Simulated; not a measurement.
# PtNi2Cl6, CAM-B3LYP: a self-consistent calculation at fixed positions

Program: an electronic-structure code (development build), plane waves with its own PAW datasets. The cell is a known structure type with other elements put in, at an estimated volume. It was generated, and needn't be a real material.

## Input

Lengths are in Å, energies in eV and positions fractional. Keys for the starting density, mixing and convergence are left out.

```yaml
crystal:
  lattice:
    - [0.0, 4.538513, 4.538513]
    - [4.538513, 0.0, 4.538513]
    - [4.538513, 4.538513, 0.0]
  atoms:
    - { symbol: Pt, position: [0.0, 0.0, 0.0] }
    - { symbol: Ni, position: [0.25, 0.25, 0.25] }
    - { symbol: Ni, position: [0.75, 0.75, 0.75] }
    - { symbol: Cl, position: [0.76346, 0.23654, 0.23654] }
    - { symbol: Cl, position: [0.23654, 0.76346, 0.23654] }
    - { symbol: Cl, position: [0.23654, 0.76346, 0.76346] }
    - { symbol: Cl, position: [0.76346, 0.23654, 0.76346] }
    - { symbol: Cl, position: [0.23654, 0.23654, 0.76346] }
    - { symbol: Cl, position: [0.76346, 0.76346, 0.23654] }
kpoints:
  mp_grid: { grid: [2, 2, 2], shift: [0, 0, 0] }
magnetization:
  spin_polarized: false
scf:
  occupations: { method: cold, width: 0.1191 }
hamiltonian:
  pseudopotentials: { kind: paw }
  xc: cam_b3lyp
basis:
  ecutwfc: 420
```

## Result

The hybrid ran on the mesh above. Its free energy and density were then corrected to a 4×4×4 mesh, by adding the change that a BLYP run showed between the two meshes.

- Free energy: -30751.0510 eV per cell, -3416.7834 eV per atom (its zero depends on the PAW datasets)
- Valence electrons: 96
- k-points at the start of the run: 3
- Spin: not polarised

Electrons near each atom are the smooth valence density's integral over a sphere (radii in Å: Pt 1.40, Ni 1.38, Cl 1.28). The spheres may overlap, only waves up to 11 Å⁻¹ are summed, and the values aren't ionic charges.

| Atom | Electrons |
|---|---|
| Pt 1 | 18.17 |
| Ni 2 | 16.73 |
| Ni 3 | 16.73 |
| Cl 4 | 6.40 |
| Cl 5 | 6.40 |
| Cl 6 | 6.40 |
| Cl 7 | 6.40 |
| Cl 8 | 6.40 |
| Cl 9 | 6.40 |

Long-wave Fourier components of the smooth valence density, as its integral over the cell times exp(-iG·r), in electrons:

| h k l | d, Å | Re | Im |
|---|---|---|---|
| 0 0 1 | 5.241 | 17.7 | 0.00 |
| 0 1 0 | 5.241 | 17.7 | 0.00 |
| 1 0 0 | 5.241 | 17.7 | 0.00 |
| 1 1 1 | 5.241 | 17.7 | 0.00 |
| 0 1 1 | 4.538 | -6.85 | 0.00 |
| 1 0 1 | 4.538 | -6.85 | 0.00 |
| 1 1 0 | 4.538 | -6.85 | 0.00 |
| 0 1 -1 | 3.209 | 31.7 | 0.00 |
| 1 0 -1 | 3.209 | 31.7 | 0.00 |
| 1 1 2 | 3.209 | 31.7 | 0.00 |
| 1 2 1 | 3.209 | 31.7 | 0.00 |
| 1 -1 0 | 3.209 | 31.7 | 0.00 |
| 2 1 1 | 3.209 | 31.7 | 0.00 |
| 0 1 2 | 2.737 | 9.33 | 0.00 |

This state isn't known to be the ground state.
